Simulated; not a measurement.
# RhNa, PBE: a self-consistent calculation at fixed positions

Program: an electronic-structure code (development build), plane waves with its own PAW datasets. The cell is a known structure type with other elements put in, at an estimated volume. It was generated, and needn't be a real material.

## Input

Lengths are in Å, energies in eV and positions fractional. Keys for the starting density, mixing and convergence are left out.

```yaml
crystal:
  lattice:
    - [3.21656, 0.0, 0.0]
    - [0.0, 3.21656, 0.0]
    - [0.0, 0.0, 3.21656]
  atoms:
    - { symbol: Rh, position: [0.5, 0.5, 0.5] }
    - { symbol: Na, position: [0.0, 0.0, 0.0] }
kpoints:
  mp_grid: { grid: [6, 6, 6], shift: [0.0, 0.0, 0.0] }
magnetization:
  spin_polarized: false
scf:
  occupations: { method: fermi_dirac, width: 0.056 }
  lower_state_search: "off"
hamiltonian:
  pseudopotentials: { kind: paw }
  xc: pbe
basis:
  ecutwfc: 420
```

## Result

- Free energy: -7887.7017 eV per cell, -3943.8509 eV per atom (its zero depends on the PAW datasets)
- Energy extrapolated to zero smearing: -7887.6770 eV per cell
- Valence electrons: 26
- k-points at the start of the run: 20
- Spin: not polarised

Electrons near each atom are the smooth valence density's integral over a sphere (radii in Å: Rh 1.40, Na 1.40). The spheres may overlap, only waves up to 11 Å⁻¹ are summed, and the values aren't ionic charges.

| Atom | Electrons |
|---|---|
| Rh 1 | 15.99 |
| Na 2 | 8.68 |

Long-wave Fourier components of the smooth valence density, as its integral over the cell times exp(-iG·r), in electrons:

| h k l | d, Å | Re | Im |
|---|---|---|---|
| 0 0 1 | 3.217 | -4.47 | 0.00 |
| 0 1 0 | 3.217 | -4.47 | 0.00 |
| 1 0 0 | 3.217 | -4.47 | 0.00 |
| 0 1 1 | 2.275 | 13.8 | 0.00 |
| 0 1 -1 | 2.275 | 13.8 | 0.00 |
| 1 0 1 | 2.275 | 13.8 | 0.00 |
| 1 0 -1 | 2.275 | 13.8 | 0.00 |
| 1 1 0 | 2.275 | 13.8 | 0.00 |
| 1 -1 0 | 2.275 | 13.8 | 0.00 |
| 1 1 1 | 1.857 | -0.95 | 0.00 |
| 1 1 -1 | 1.857 | -0.95 | 0.00 |
| 1 -1 1 | 1.857 | -0.95 | 0.00 |
| 1 -1 -1 | 1.857 | -0.95 | 0.00 |
| 0 0 2 | 1.608 | 8.83 | 0.00 |

This state isn't known to be the ground state.
